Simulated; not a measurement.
# Cd2Cr4O8, PBE: a self-consistent calculation at fixed positions

Program: an electronic-structure code (development build), plane waves with its own PAW datasets. The cell is strained, with displaced atoms. It was generated, and needn't be a real material.

## Input

Lengths are in Å, energies in eV and positions fractional. Keys for the starting density, mixing and convergence are left out.

```yaml
crystal:
  lattice:
    - [-0.036891, 4.323383, 4.324299]
    - [4.284238, -0.006751, 4.294159]
    - [4.281173, 4.290178, -0.003685]
  atoms:
    - { symbol: Cd, position: [0.986696, 0.99485, 0.022899] }
    - { symbol: Cd, position: [0.26455, 0.219006, 0.261096] }
    - { symbol: Cr, position: [0.63333, 0.595357, 0.644694] }
    - { symbol: Cr, position: [0.139762, 0.609522, 0.651883] }
    - { symbol: Cr, position: [0.626593, 0.596645, 0.136769] }
    - { symbol: Cr, position: [0.614048, 0.121408, 0.622486] }
    - { symbol: O, position: [0.386851, 0.3724, 0.395051] }
    - { symbol: O, position: [0.414421, 0.862015, 0.871745] }
    - { symbol: O, position: [0.387396, 0.409274, 0.856367] }
    - { symbol: O, position: [0.845859, 0.420157, 0.838993] }
    - { symbol: O, position: [0.852561, 0.360198, 0.372923] }
    - { symbol: O, position: [0.846604, 0.88095, 0.858697] }
    - { symbol: O, position: [0.346387, 0.861911, 0.400393] }
    - { symbol: O, position: [0.878357, 0.877921, 0.409858] }
kpoints:
  mp_grid: { grid: [4, 4, 4], shift: [0.5, 0.5, 0.5] }
magnetization:
  spin_polarized: false
scf:
  occupations: { method: fermi_dirac }
  lower_state_search: "off"
hamiltonian:
  pseudopotentials: { kind: paw }
  xc: pbe
basis:
  ecutwfc: 420
```

## Result

- Free energy: -34554.9135 eV per cell, -2468.2081 eV per atom (its zero depends on the PAW datasets)
- Energy extrapolated to zero smearing: -34554.5948 eV per cell
- Valence electrons: 144
- k-points at the start of the run: 32
- Spin: not polarised

Electrons near each atom are the smooth valence density's integral over a sphere (radii in Å: Cd 1.40, Cr 1.40, O 0.95). The spheres may overlap, only waves up to 11 Å⁻¹ are summed, and the values aren't ionic charges.

| Atom | Electrons |
|---|---|
| Cd 1 | 19.16 |
| Cd 2 | 19.64 |
| Cr 3 | 14.08 |
| Cr 4 | 13.66 |
| Cr 5 | 13.60 |
| Cr 6 | 13.88 |
| O 7 | 5.72 |
| O 8 | 5.67 |
| O 9 | 5.74 |
| O 10 | 5.75 |
| O 11 | 5.68 |
| O 12 | 5.66 |
| O 13 | 5.78 |
| O 14 | 5.71 |

Long-wave Fourier components of the smooth valence density, as the integral over the cell of the density times exp(-iG·r), in electrons:

| h k l | d, Å | Re | Im |
|---|---|---|---|
| 1 0 0 | 5.012 | -4.74 | 3.05 |
| 0 1 0 | 4.966 | -1.30 | -1.23 |
| 0 0 1 | 4.961 | -2.85 | 2.43 |
| 1 1 1 | 4.955 | -3.16 | -3.55 |
| 1 1 0 | 4.311 | 4.78 | 0.55 |
| 1 0 1 | 4.310 | -1.05 | 1.02 |
| 0 1 1 | 4.301 | -4.99 | -3.68 |
| 1 -1 0 | 3.059 | 27.0 | -5.86 |
| 2 1 1 | 3.057 | 27.8 | 4.78 |
| 1 0 -1 | 3.057 | 26.9 | 5.16 |
| 0 1 -1 | 3.039 | 26.9 | 11.2 |
| 1 2 1 | 3.033 | 26.1 | -0.09 |
| 1 1 2 | 3.030 | 26.8 | 0.27 |
| 2 0 1 | 2.611 | 27.7 | 19.2 |

This state isn't known to be the ground state. Spin polarisation was switched off, and a magnetic state may lie much lower.
